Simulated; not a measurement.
# CaAs, a composed functional: a self-consistent calculation at fixed positions

Program: an electronic-structure code (development build), plane waves with its own PAW datasets. The cell is a slab in vacuum. It was generated, and needn't be a real material.

## Input

Lengths are in Å, energies in eV and positions fractional. Keys for the starting density, mixing and convergence are left out.

```yaml
crystal:
  lattice:
    - [4.1489, 0.0, 0.0]
    - [2.1046, 3.618706, 0.0]
    - [0.0, 0.0, 14.406165]
  atoms:
    - { symbol: Ca, position: [0.238013, 0.275309, 0.178457] }
    - { symbol: As, position: [0.612753, 0.560729, 0.061097] }
kpoints:
  mp_grid: { grid: [5, 5, 1], shift: [0.5, 0.5, 0.0] }
magnetization:
  spin_polarized: false
scf:
  occupations: { method: methfessel_paxton, width: 0.0162 }
  lower_state_search: "off"
hamiltonian:
  pseudopotentials: { kind: paw }
  xc: { exchange: rpw86, correlation: lyp }
basis:
  ecutwfc: 420
```

## Result

- Free energy: -6725.4565 eV per cell, -3362.7282 eV per atom (its zero depends on the PAW datasets)
- Energy extrapolated to zero smearing: -6725.4564 eV per cell
- Valence electrons: 25
- k-points at the start of the run: 13
- Spin: not polarised

Electrons near each atom are the smooth valence density's integral over a sphere (radii in Å: Ca 1.40, As 1.40). The spheres may overlap, only waves up to 11 Å⁻¹ are summed, and the values aren't ionic charges.

| Atom | Electrons |
|---|---|
| Ca 1 | 8.45 |
| As 2 | 13.78 |

Long-wave Fourier components of the smooth valence density, as the integral over the cell of the density times exp(-iG·r), in electrons:

| h k l | d, Å | Re | Im |
|---|---|---|---|
| 0 0 1 | 14.406 | 17.9 | -14.1 |
| 0 0 2 | 7.203 | 4.67 | -16.5 |
| 0 0 3 | 4.802 | -2.39 | -9.94 |
| 0 1 0 | 3.619 | -11.5 | -2.11 |
| 1 1 0 | 3.612 | -1.16 | -9.46 |
| 0 0 4 | 3.602 | -1.24 | -4.74 |
| 1 0 0 | 3.587 | -8.07 | 0.97 |
| 0 1 1 | 3.510 | -14.0 | 5.95 |
| 0 1 -1 | 3.510 | -5.95 | -3.73 |
| 1 1 1 | 3.504 | -1.29 | -5.15 |
| 1 1 -1 | 3.504 | 5.28 | -12.5 |
| 1 0 1 | 3.480 | -10.4 | 6.71 |
| 1 0 -1 | 3.480 | -4.67 | 1.12 |
| 0 1 2 | 3.234 | -8.22 | 14.1 |

This state isn't known to be the ground state.
